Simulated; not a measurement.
# Co2Ag4, r2SCAN with spin-orbit coupling: a self-consistent calculation at fixed positions

Program: an electronic-structure code (development build), plane waves with its own PAW datasets. The cell is a known structure type with other elements put in, then strained and with its atoms displaced. It was generated, and needn't be a real material.

## Input

Lengths are in Å, energies in eV and positions fractional. Keys for the starting density, mixing and convergence are left out.

```yaml
crystal:
  lattice:
    - [-0.066572, 4.806825, 4.716643]
    - [4.734782, -0.085099, 4.73517]
    - [4.648175, 4.738745, 0.001508]
  atoms:
    - { symbol: Co, position: [0.924265, 0.972396, 0.078049], spin: 3, spin_axis: [0.70025, 0.7139, 0.00023] }
    - { symbol: Co, position: [0.125878, 0.371326, 0.229264], spin: 3, spin_axis: [0.70025, 0.7139, 0.00023] }
    - { symbol: Ag, position: [0.65559, 0.584434, 0.646288] }
    - { symbol: Ag, position: [0.149751, 0.616416, 0.630366] }
    - { symbol: Ag, position: [0.67825, 0.582507, 0.144199] }
    - { symbol: Ag, position: [0.57512, 0.161963, 0.602969] }
kpoints:
  mp_grid: { grid: [3, 3, 4], shift: [0.0, 0.5, 0.5] }
magnetization:
  noncollinear: true
  spin_orbit: true
scf:
  occupations: { method: cold, width: 0.1852 }
hamiltonian:
  pseudopotentials: { kind: paw_fr }
  xc: r2scan
basis:
  ecutwfc: 500
```

## Result

- Free energy: -40634.8907 eV per cell, -6772.4818 eV per atom (its zero depends on the PAW datasets)
- Energy extrapolated to zero smearing: -40634.9053 eV per cell
- Valence electrons: 110
- k-points at the start of the run: 36
- Spin: spinor wavefunctions
- Total spin moment of the cell: about (3.4, 3.5, 0.0) μB

Electrons near each atom are the smooth valence density's integral over a sphere (radii in Å: Co 1.39, Ag 1.40). The spheres may overlap, only waves up to 11 Å⁻¹ are summed, and the values aren't ionic charges. The spin moments are the program's own, under a smooth weight round each atom that overlaps its neighbours', so an atom can show some of a neighbour's spin and they needn't add up to the total.

| Atom | Electrons | Spin moment (x, y, z), μB |
|---|---|---|
| Co 1 | 15.67 | 1.48, 1.50, 0.00 |
| Co 2 | 15.71 | 1.44, 1.47, 0.00 |
| Ag 3 | 17.78 | 0.01, 0.01, 0.00 |
| Ag 4 | 17.78 | 0.01, 0.01, 0.00 |
| Ag 5 | 17.82 | 0.01, 0.01, 0.00 |
| Ag 6 | 17.80 | 0.01, 0.01, 0.00 |

Long-wave Fourier components of the smooth valence density, as its integral over the cell times exp(-iG·r), in electrons:

| h k l | d, Å | Re | Im |
|---|---|---|---|
| 0 1 0 | 5.562 | -28.1 | 5.26 |
| 1 0 0 | 5.534 | 2.78 | 19.1 |
| 1 1 1 | 5.433 | -10.5 | -5.01 |
| 0 0 1 | 5.430 | -8.99 | -0.05 |
| 1 0 1 | 4.813 | 17.8 | -11.5 |
| 1 1 0 | 4.725 | -2.78 | 8.64 |
| 0 1 1 | 4.723 | 3.57 | 4.03 |
| 1 -1 0 | 3.427 | 11.5 | -0.84 |
| 0 1 -1 | 3.378 | 19.5 | 4.06 |
| 2 1 1 | 3.366 | 15.8 | 26.0 |
| 1 2 1 | 3.347 | 23.3 | -5.58 |
| 1 0 -1 | 3.333 | 18.1 | 24.8 |
| 1 1 2 | 3.318 | 24.9 | 8.67 |
| 1 -1 1 | 2.923 | 41.3 | -13.1 |

This state isn't known to be the ground state.
